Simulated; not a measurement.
# Yb2Cu2Si2, PBE: a self-consistent calculation at fixed positions

Program: an electronic-structure code (development build), plane waves with its own PAW datasets. The cell matches entry 1542221 of the Crystallography Open Database, at 0.989 times its volume per atom.

## Input

Lengths are in Å, energies in eV and positions fractional. Keys for the starting density, mixing and convergence are left out.

```yaml
crystal:
  lattice:
    - [2.057384, 3.563488, 0.0]
    - [-2.057384, 3.563488, 0.0]
    - [0.0, 0.0, 7.123628]
  atoms:
    - { symbol: Yb, position: [0.0, 0.0, 0.0] }
    - { symbol: Yb, position: [0.0, 0.0, 0.5] }
    - { symbol: Cu, position: [0.3333, 0.3334, 0.25] }
    - { symbol: Cu, position: [0.6666, 0.6667, 0.75] }
    - { symbol: Si, position: [0.3333, 0.3334, 0.75] }
    - { symbol: Si, position: [0.6666, 0.6667, 0.25] }
kpoints:
  mp_grid: { grid: [5, 5, 3], shift: [0.0, 0.0, 0.0] }
magnetization:
  spin_polarized: false
scf:
  occupations: { method: fermi_dirac }
  lower_state_search: "off"
hamiltonian:
  pseudopotentials: { kind: paw }
  xc: pbe
basis:
  ecutwfc: 420
```

## Result

- Free energy: -42114.9161 eV per cell, -7019.1527 eV per atom (its zero depends on the PAW datasets)
- Energy extrapolated to zero smearing: -42114.7521 eV per cell
- Valence electrons: 94
- k-points at the start of the run: 18
- Spin: not polarised

Electrons near each atom are the smooth valence density's integral over a sphere (radii in Å: Yb 1.40, Cu 1.40, Si 1.40). The spheres may overlap, only waves up to 11 Å⁻¹ are summed, and the values aren't ionic charges.

| Atom | Electrons |
|---|---|
| Yb 1 | 22.10 |
| Yb 2 | 22.10 |
| Cu 3 | 18.82 |
| Cu 4 | 18.82 |
| Si 5 | 3.52 |
| Si 6 | 3.52 |

Long-wave Fourier components of the smooth valence density, as its integral over the cell times exp(-iG·r), in electrons:

| h k l | d, Å | Re | Im |
|---|---|---|---|
| 0 1 0 | 3.563 | 18.7 | 0.01 |
| 1 0 0 | 3.563 | 18.7 | -0.01 |
| 1 1 0 | 3.563 | 18.7 | 0.00 |
| 0 0 2 | 3.562 | 1.48 | 0.00 |
| 0 1 1 | 3.187 | -23.6 | 0.01 |
| 0 1 -1 | 3.187 | 23.6 | -0.01 |
| 1 0 1 | 3.187 | -23.6 | -0.01 |
| 1 0 -1 | 3.187 | 23.6 | 0.01 |
| 1 1 1 | 3.187 | 23.6 | 0.00 |
| 1 1 -1 | 3.187 | -23.6 | 0.00 |
| 0 1 2 | 2.519 | 43.0 | 0.00 |
| 0 1 -2 | 2.519 | 43.0 | 0.00 |
| 1 0 2 | 2.519 | 43.0 | 0.00 |
| 1 0 -2 | 2.519 | 43.0 | 0.00 |

This state isn't known to be the ground state.
